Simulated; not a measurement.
# NaOCN, PBE: a self-consistent calculation at fixed positions

Program: an electronic-structure code (development build), plane waves with its own PAW datasets. The cell is disordered. It was generated, and needn't be a real material.

## Input

Lengths are in Å, energies in eV and positions fractional. Keys for the starting density, mixing and convergence are left out.

```yaml
crystal:
  lattice:
    - [3.93492, 0.526474, -0.460783]
    - [-0.228047, 3.682541, 0.167409]
    - [0.915696, -0.009603, 3.904729]
  atoms:
    - { symbol: Na, position: [0.967831, 0.836079, 0.383994] }
    - { symbol: O, position: [0.114221, 0.267946, 0.858468] }
    - { symbol: C, position: [0.512671, 0.926902, 0.931908] }
    - { symbol: "N", position: [0.511662, 0.420277, 0.150011] }
kpoints:
  mp_grid: { grid: [5, 5, 5], shift: [0.0, 0.0, 0.0] }
magnetization:
  spin_polarized: false
scf:
  occupations: { method: fermi_dirac }
  lower_state_search: "off"
hamiltonian:
  pseudopotentials: { kind: paw }
  xc: pbe
basis:
  ecutwfc: 420
```

## Result

- Free energy: -2678.8479 eV per cell, -669.7120 eV per atom (its zero depends on the PAW datasets)
- Energy extrapolated to zero smearing: -2678.7933 eV per cell
- Valence electrons: 24
- k-points at the start of the run: 63
- Spin: not polarised

Electrons near each atom are the smooth valence density's integral over a sphere (radii in Å: Na 1.40, O 0.95, C 1.06, N 1.02). The spheres may overlap, only waves up to 11 Å⁻¹ are summed, and the values aren't ionic charges.

| Atom | Electrons |
|---|---|
| Na 1 | 8.22 |
| O 2 | 5.28 |
| C 3 | 3.03 |
| N 4 | 4.24 |

Long-wave Fourier components of the smooth valence density, as its integral over the cell times exp(-iG·r), in electrons:

| h k l | d, Å | Re | Im |
|---|---|---|---|
| 0 0 1 | 3.985 | 2.47 | -2.93 |
| 1 0 0 | 3.964 | 4.35 | -1.31 |
| 0 1 0 | 3.685 | 2.15 | 0.60 |
| 1 0 1 | 2.980 | -3.29 | -2.48 |
| 1 1 0 | 2.787 | 0.08 | 3.88 |
| 0 1 1 | 2.733 | 2.53 | -6.41 |
| 0 1 -1 | 2.678 | -7.90 | -6.82 |
| 1 0 -1 | 2.666 | -8.86 | -1.95 |
| 1 -1 0 | 2.618 | 7.37 | -1.91 |
| 1 1 1 | 2.391 | 3.70 | -11.6 |
| 1 -1 1 | 2.249 | -7.96 | 1.69 |
| 1 1 -1 | 2.190 | -8.95 | -0.03 |
| 1 -1 -1 | 2.131 | 4.34 | 7.61 |
| 0 0 2 | 1.992 | 0.01 | 7.05 |

This state isn't known to be the ground state.
